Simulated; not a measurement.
# Pr2As2, a composed functional: a self-consistent calculation at fixed positions

Program: an electronic-structure code (development build), plane waves with its own PAW datasets. The cell is strained, with displaced atoms. It was generated, and needn't be a real material.

## Input

Lengths are in Å, energies in eV and positions fractional. Keys for the starting density, mixing and convergence are left out.

```yaml
crystal:
  lattice:
    - [-2.995751, -0.008383, 2.984393]
    - [3.07623, 0.009639, 3.064872]
    - [0.018022, 5.946657, 0.001256]
  atoms:
    - { symbol: Pr, position: [0.984952, 0.039127, 0.005036] }
    - { symbol: Pr, position: [0.485374, 0.473551, 0.494522] }
    - { symbol: As, position: [0.990923, 0.032103, 0.484126] }
    - { symbol: As, position: [0.498882, 0.482145, 0.981842] }
kpoints:
  mp_grid: { grid: [4, 4, 3], shift: [0.0, 0.5, 0.5] }
magnetization:
  spin_polarized: false
scf:
  occupations: { method: cold, width: 0.0199 }
  lower_state_search: "off"
hamiltonian:
  pseudopotentials: { kind: paw }
  xc:
    exchange: { pbe: { weight: 1.0, kappa: 1.216, mu: 0.1389 } }
    correlation: pbe
basis:
  ecutwfc: 420
```

## Result

- Free energy: -23338.0480 eV per cell, -5834.5120 eV per atom (its zero depends on the PAW datasets)
- Energy extrapolated to zero smearing: -23338.0488 eV per cell
- Valence electrons: 56
- k-points at the start of the run: 24
- Spin: not polarised

Electrons near each atom are the smooth valence density's integral over a sphere (radii in Å: Pr 1.40, As 1.40). The spheres may overlap, only waves up to 11 Å⁻¹ are summed, and the values aren't ionic charges.

| Atom | Electrons |
|---|---|
| Pr 1 | 10.39 |
| Pr 2 | 10.38 |
| As 3 | 14.17 |
| As 4 | 14.16 |

Long-wave Fourier components of the smooth valence density, as its integral over the cell times exp(-iG·r), in electrons:

| h k l | d, Å | Re | Im |
|---|---|---|---|
| 0 0 1 | 5.947 | -0.02 | -0.48 |
| 0 1 0 | 4.342 | -0.31 | -7.31 |
| 1 0 0 | 4.229 | -0.02 | 0.63 |
| 0 1 1 | 3.514 | -8.73 | -1.88 |
| 0 1 -1 | 3.499 | -8.39 | 2.78 |
| 1 0 -1 | 3.453 | -8.71 | 2.89 |
| 1 0 1 | 3.440 | -8.57 | -1.80 |
| 1 -1 0 | 3.035 | 30.8 | 2.98 |
| 1 1 0 | 3.024 | 31.0 | 0.32 |
| 0 0 2 | 2.973 | 30.4 | 4.30 |
| 1 -1 -1 | 2.710 | -0.41 | -1.29 |
| 1 -1 1 | 2.697 | 0.36 | -1.60 |
| 1 1 1 | 2.696 | -0.11 | 0.38 |
| 1 1 -1 | 2.695 | 0.37 | 0.73 |

This state isn't known to be the ground state.
